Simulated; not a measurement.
# GeCs2F6, a composed functional: a self-consistent calculation at fixed positions

Program: an electronic-structure code (development build), plane waves with its own PAW datasets. The cell is a slab in vacuum. It was generated, and needn't be a real material.

## Input

Lengths are in Å, energies in eV and positions fractional. Keys for the starting density, mixing and convergence are left out.

```yaml
crystal:
  lattice:
    - [6.330169, 0.0, 0.0]
    - [-0.125421, -6.4199, 0.0]
    - [0.0, 0.0, 19.7666852]
  atoms:
    - { symbol: Ge, position: [0.099291, 0.901573, 0.43426588] }
    - { symbol: Cs, position: [0.609734, 0.895399, 0.54578732] }
    - { symbol: Cs, position: [0.097992, 0.390735, 0.54721087] }
    - { symbol: F, position: [0.109663, 0.898988, 0.5296924] }
    - { symbol: F, position: [0.304465, 0.094428, 0.43358917] }
    - { symbol: F, position: [0.609246, 0.395735, 0.56998354] }
    - { symbol: F, position: [0.903159, 0.698873, 0.43001646] }
    - { symbol: F, position: [0.29929, 0.701376, 0.43497659] }
    - { symbol: F, position: [0.894821, 0.093347, 0.43367562] }
kpoints:
  mp_grid: { grid: [3, 3, 1], shift: [0.0, 0.5, 0.0] }
magnetization:
  spin_polarized: false
scf:
  occupations: { method: gaussian, width: 0.106 }
  lower_state_search: "off"
hamiltonian:
  pseudopotentials: { kind: paw }
  xc:
    exchange: { pbe: { weight: 1.0, kappa: 0.579, mu: 0.2702 } }
    correlation: lda
efield:
  axis: 3
  dipole_correction: true
basis:
  ecutwfc: 420
```

## Result

- Free energy: -20819.2654 eV per cell, -2313.2517 eV per atom (its zero depends on the PAW datasets)
- Energy extrapolated to zero smearing: -20819.2654 eV per cell
- Valence electrons: 74
- k-points at the start of the run: 5
- Spin: not polarised

Electrons near each atom are the smooth valence density's integral over a sphere (radii in Å: Ge 1.40, Cs 1.40, F 0.96). The spheres may overlap, only waves up to 11 Å⁻¹ are summed, and the values aren't ionic charges.

| Atom | Electrons |
|---|---|
| Ge 1 | 14.54 |
| Cs 2 | 6.67 |
| Cs 3 | 6.66 |
| F 4 | 6.72 |
| F 5 | 6.71 |
| F 6 | 6.63 |
| F 7 | 6.71 |
| F 8 | 6.70 |
| F 9 | 6.70 |

Long-wave Fourier components of the smooth valence density, as its integral over the cell times exp(-iG·r), in electrons:

| h k l | d, Å | Re | Im |
|---|---|---|---|
| 0 0 1 | 19.767 | -68.0 | -7.68 |
| 0 0 2 | 9.883 | 51.5 | 13.6 |
| 0 0 3 | 6.589 | -28.5 | -16.5 |
| 0 1 0 | 6.420 | 16.8 | 11.9 |
| 1 0 0 | 6.329 | 16.3 | -11.2 |
| 0 1 1 | 6.106 | -9.63 | -19.2 |
| 0 1 -1 | 6.106 | -21.9 | -3.05 |
| 1 0 1 | 6.027 | -21.0 | 2.78 |
| 1 0 -1 | 6.027 | -9.46 | 18.4 |
| 0 1 2 | 5.384 | 1.98 | 23.2 |
| 0 1 -2 | 5.384 | 23.7 | -5.33 |
| 1 0 2 | 5.330 | 22.3 | 4.97 |
| 1 0 -2 | 5.330 | 1.90 | -22.6 |
| 0 0 4 | 4.942 | 4.17 | 15.6 |

This state isn't known to be the ground state.
